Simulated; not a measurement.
# Cl4Se4Nb2, LDA: a self-consistent calculation at fixed positions

Program: an electronic-structure code (development build), plane waves with its own PAW datasets. The cell is strained, with displaced atoms. It was generated, and needn't be a real material.

## Input

Lengths are in Å, energies in eV and positions fractional. Keys for the starting density, mixing and convergence are left out.

```yaml
crystal:
  lattice:
    - [6.208226, -0.021377, 0.022924]
    - [-3.119137, 5.581967, -0.022659]
    - [-2.566923, 1.737883, 6.339249]
  atoms:
    - { symbol: Cl, position: [0.526866, 0.348127, 0.189724] }
    - { symbol: Cl, position: [0.437998, 0.655244, 0.775865] }
    - { symbol: Se, position: [0.89304, 0.086285, 0.654381] }
    - { symbol: Se, position: [0.062158, 0.86997, 0.297881] }
    - { symbol: Cl, position: [0.137893, 0.562186, 0.166643] }
    - { symbol: Cl, position: [0.842275, 0.473756, 0.799755] }
    - { symbol: Se, position: [0.260908, 0.052555, 0.851612] }
    - { symbol: Se, position: [0.758237, 0.968531, 0.138933] }
    - { symbol: Nb, position: [0.093319, 0.292412, 0.985859] }
    - { symbol: Nb, position: [0.885658, 0.737813, 0.98984] }
kpoints:
  mp_grid: { grid: [4, 4, 3], shift: [0.5, 0.0, 0.5] }
magnetization:
  spin_polarized: true
  magnetic_field: -11.13
scf:
  occupations: { method: fermi_dirac, width: 0.0139 }
hamiltonian:
  pseudopotentials: { kind: paw }
  xc: lda
basis:
  ecutwfc: 420
```

## Result

- Free energy: -34599.7801 eV per cell, -3459.9780 eV per atom (its zero depends on the PAW datasets)
- Energy extrapolated to zero smearing: -34599.7801 eV per cell
- Valence electrons: 118
- k-points at the start of the run: 24
- Spin: collinear, with every site's spin moment under 0.01 μB

Electrons near each atom are the smooth valence density's integral over a sphere (radii in Å: Cl 1.28, Se 1.40, Nb 1.40). The spheres may overlap, only waves up to 11 Å⁻¹ are summed, and the values aren't ionic charges.

| Atom | Electrons |
|---|---|
| Cl 1 | 6.27 |
| Cl 2 | 6.26 |
| Se 3 | 15.12 |
| Se 4 | 15.54 |
| Cl 5 | 6.58 |
| Cl 6 | 6.51 |
| Se 7 | 15.21 |
| Se 8 | 15.60 |
| Nb 9 | 11.87 |
| Nb 10 | 12.11 |

Long-wave Fourier components of the smooth valence density, as its integral over the cell times exp(-iG·r), in electrons:

| h k l | d, Å | Re | Im |
|---|---|---|---|
| 0 0 1 | 6.352 | 35.3 | 1.21 |
| 0 1 0 | 5.378 | 27.7 | 2.82 |
| 1 0 0 | 5.286 | 35.6 | 3.66 |
| 1 -1 -1 | 5.093 | 13.2 | -2.08 |
| 1 -1 0 | 4.898 | 20.6 | 0.47 |
| 0 1 1 | 4.763 | 12.9 | 0.08 |
| 1 0 -1 | 4.567 | 0.85 | 1.27 |
| 1 0 1 | 3.696 | 8.83 | -5.14 |
| 0 1 -1 | 3.661 | -15.0 | 0.47 |
| 1 -1 -2 | 3.430 | -34.8 | 7.60 |
| 1 -1 1 | 3.255 | 0.42 | -2.14 |
| 1 -2 -1 | 3.189 | 0.28 | -8.15 |
| 1 1 0 | 3.178 | 8.16 | 7.90 |
| 0 0 2 | 3.176 | -15.5 | -4.68 |

This state isn't known to be the ground state.
